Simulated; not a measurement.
# BiBa2Sb2, a composed functional: a self-consistent calculation at fixed positions

Program: an electronic-structure code (development build), plane waves with its own PAW datasets. The cell is a known structure type with other elements put in, at an estimated volume, with no exact symmetry. It was generated, and needn't be a real material.

## Input

Lengths are in Å, energies in eV and positions fractional. Keys for the starting density, mixing and convergence are left out.

```yaml
crystal:
  lattice:
    - [-2.52598699, 3.98935265, 5.13970978]
    - [4.91202599, 0.02629246, -0.08830751]
    - [2.56807411, 3.89320993, -5.04463371]
  atoms:
    - { symbol: Bi, position: [0.994693, 0.019122, 0.005564] }
    - { symbol: Ba, position: [0.702185, 0.23514, 0.275747] }
    - { symbol: Ba, position: [0.285035, 0.809744, 0.715247] }
    - { symbol: Sb, position: [0.67221, 0.484988, 0.723867] }
    - { symbol: Sb, position: [0.292285, 0.505689, 0.284918] }
kpoints:
  mp_grid: { grid: [3, 4, 3], shift: [0.5, 0.5, 0.0] }
magnetization:
  spin_polarized: false
scf:
  occupations: { method: fermi_dirac, width: 0.0415 }
  lower_state_search: "off"
hamiltonian:
  pseudopotentials: { kind: paw }
  xc: { exchange: { slater: 0.21, rpbe: 0.79 }, correlation: lyp }
basis:
  ecutwfc: 420
```

## Result

- Free energy: -37005.0924 eV per cell, -7401.0185 eV per atom (its zero depends on the PAW datasets)
- Energy extrapolated to zero smearing: -37005.0803 eV per cell
- Valence electrons: 65
- k-points at the start of the run: 18
- Spin: not polarised

Electrons near each atom are the smooth valence density's integral over a sphere (radii in Å: Bi 1.40, Ba 1.40, Sb 1.40). The spheres may overlap, only waves up to 11 Å⁻¹ are summed, and the values aren't ionic charges.

| Atom | Electrons |
|---|---|
| Bi 1 | 12.79 |
| Ba 2 | 7.35 |
| Ba 3 | 7.36 |
| Sb 4 | 13.11 |
| Sb 5 | 13.11 |

Long-wave Fourier components of the smooth valence density, as its integral over the cell times exp(-iG·r), in electrons:

| h k l | d, Å | Re | Im |
|---|---|---|---|
| 1 0 0 | 6.285 | -0.73 | -0.80 |
| 0 0 1 | 6.138 | 4.91 | -0.36 |
| 1 0 -1 | 5.044 | 23.7 | 3.99 |
| 1 -1 -1 | 4.479 | -9.65 | -0.09 |
| 0 1 0 | 4.353 | -9.49 | -2.34 |
| 0 1 1 | 4.188 | 5.41 | -0.39 |
| 1 -1 0 | 4.146 | 6.71 | 0.23 |
| 1 0 1 | 3.940 | 1.97 | -0.87 |
| 2 -1 -1 | 3.273 | 24.2 | 5.23 |
| 1 -1 -2 | 3.251 | 16.8 | 2.96 |
| 1 1 0 | 3.195 | 22.9 | -0.25 |
| 2 0 0 | 3.143 | -11.4 | -2.96 |
| 0 1 -1 | 3.137 | 17.1 | -1.69 |
| 2 0 -1 | 3.121 | 3.42 | -1.32 |

This state isn't known to be the ground state.
